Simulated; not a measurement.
# Li2Cl4Cs2, r2SCAN: a self-consistent calculation at fixed positions

Program: an electronic-structure code (development build), plane waves with its own PAW datasets. The cell is a known structure type with other elements put in, then strained and with its atoms displaced. It was generated, and needn't be a real material.

## Input

Lengths are in Å, energies in eV and positions fractional. Keys for the starting density, mixing and convergence are left out.

```yaml
crystal:
  lattice:
    - [0.013668, 4.30465, -0.105311]
    - [7.060086, -2.128648, 0.022511]
    - [0.030519, 0.184704, -7.381584]
  atoms:
    - { symbol: Li, position: [0.104436, 0.212887, 0.24775] }
    - { symbol: Li, position: [0.887049, 0.790996, 0.75177] }
    - { symbol: Cl, position: [0.999254, 0.997664, 0.993888] }
    - { symbol: Cl, position: [0.991093, 0.005885, 0.497395] }
    - { symbol: Cl, position: [0.30427, 0.614613, 0.744397] }
    - { symbol: Cl, position: [0.688784, 0.394855, 0.247891] }
    - { symbol: Cs, position: [0.626497, 0.255709, 0.757697] }
    - { symbol: Cs, position: [0.372742, 0.748407, 0.255345] }
kpoints:
  mp_grid: { grid: [5, 3, 3], shift: [0.0, 0.0, 0.0] }
magnetization:
  spin_polarized: false
scf:
  occupations: { method: fermi_dirac }
  lower_state_search: "off"
hamiltonian:
  pseudopotentials: { kind: paw }
  xc: r2scan
basis:
  ecutwfc: 500
```

## Result

- Free energy: -16133.2871 eV per cell, -2016.6609 eV per atom (its zero depends on the PAW datasets)
- Energy extrapolated to zero smearing: -16133.2871 eV per cell
- Valence electrons: 52
- k-points at the start of the run: 23
- Spin: not polarised

Electrons near each atom are the smooth valence density's integral over a sphere (radii in Å: Li 1.40, Cl 1.28, Cs 1.40). The spheres may overlap, only waves up to 11 Å⁻¹ are summed, and the values aren't ionic charges.

| Atom | Electrons |
|---|---|
| Li 1 | 2.72 |
| Li 2 | 2.76 |
| Cl 3 | 6.28 |
| Cl 4 | 6.28 |
| Cl 5 | 6.24 |
| Cl 6 | 6.24 |
| Cs 7 | 6.71 |
| Cs 8 | 6.71 |

Long-wave Fourier components of the smooth valence density, as its integral over the cell times exp(-iG·r), in electrons:

| h k l | d, Å | Re | Im |
|---|---|---|---|
| 0 0 1 | 7.375 | 0.02 | 0.14 |
| 0 1 0 | 7.067 | 3.82 | 0.14 |
| 0 1 1 | 5.123 | 0.22 | -0.12 |
| 0 1 -1 | 5.082 | 0.00 | -0.61 |
| 1 0 0 | 4.122 | 2.88 | 0.29 |
| 1 -1 0 | 4.107 | 3.31 | 0.27 |
| 0 0 2 | 3.687 | -12.4 | 0.75 |
| 1 0 1 | 3.676 | 0.02 | 0.43 |
| 1 -1 1 | 3.659 | -0.16 | -1.07 |
| 0 2 0 | 3.533 | -1.05 | 0.00 |
| 1 0 -1 | 3.524 | 0.03 | 0.01 |
| 1 -1 -1 | 3.522 | 0.27 | -0.73 |
| 0 1 2 | 3.280 | 13.6 | 0.46 |
| 0 1 -2 | 3.258 | 13.2 | -0.99 |

This state isn't known to be the ground state.
